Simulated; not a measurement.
# Se2LuO, PBE: a self-consistent calculation at fixed positions

Program: an electronic-structure code (development build), plane waves with its own PAW datasets. The cell is a known structure type with other elements put in, at an estimated volume. It was generated, and needn't be a real material.

## Input

Lengths are in Å, energies in eV and positions fractional. Keys for the starting density, mixing and convergence are left out.

```yaml
crystal:
  lattice:
    - [3.636738, 0.0, 0.0]
    - [-1.818369, 3.149512, 0.0]
    - [0.0, -2.099672, 6.932234]
  atoms:
    - { symbol: Se, position: [0.23179, 0.46358, 0.69537] }
    - { symbol: Se, position: [0.76821, 0.53642, 0.30463] }
    - { symbol: Lu, position: [0.5, 0.0, 0.5] }
    - { symbol: O, position: [0.0, 0.0, 0.0] }
kpoints:
  mp_grid: { grid: [6, 6, 3], shift: [0.0, 0.0, 0.0] }
magnetization:
  spin_polarized: false
scf:
  occupations: { method: cold, width: 0.0785 }
  lower_state_search: "off"
hamiltonian:
  pseudopotentials: { kind: paw }
  xc: pbe
basis:
  ecutwfc: 420
```

## Result

- Free energy: -26234.4468 eV per cell, -6558.6117 eV per atom (its zero depends on the PAW datasets)
- Energy extrapolated to zero smearing: -26234.4470 eV per cell
- Valence electrons: 63
- k-points at the start of the run: 34
- Spin: not polarised

Electrons near each atom are the smooth valence density's integral over a sphere (radii in Å: Se 1.40, Lu 1.40, O 0.95). The spheres may overlap, only waves up to 11 Å⁻¹ are summed, and the values aren't ionic charges.

| Atom | Electrons |
|---|---|
| Se 1 | 15.17 |
| Se 2 | 15.17 |
| Lu 3 | 23.61 |
| O 4 | 5.18 |

Long-wave Fourier components of the smooth valence density, as its integral over the cell times exp(-iG·r), in electrons:

| h k l | d, Å | Re | Im |
|---|---|---|---|
| 0 0 1 | 6.932 | -27.0 | 0.00 |
| 0 0 2 | 3.466 | 5.26 | 0.00 |
| 0 1 -1 | 3.114 | -10.6 | 0.00 |
| 1 0 0 | 3.114 | -10.6 | 0.00 |
| 1 -1 0 | 3.114 | -10.6 | 0.00 |
| 0 1 0 | 3.014 | 0.42 | 0.00 |
| 1 0 -1 | 3.014 | 0.42 | 0.00 |
| 1 -1 1 | 3.014 | 0.42 | 0.00 |
| 0 1 -2 | 2.694 | 38.1 | 0.00 |
| 1 0 1 | 2.694 | 38.1 | 0.00 |
| 1 -1 -1 | 2.694 | 38.1 | 0.00 |
| 1 0 -2 | 2.511 | -1.09 | 0.00 |
| 1 -1 2 | 2.511 | -1.09 | 0.00 |
| 0 1 1 | 2.511 | -1.08 | 0.00 |

This state isn't known to be the ground state.
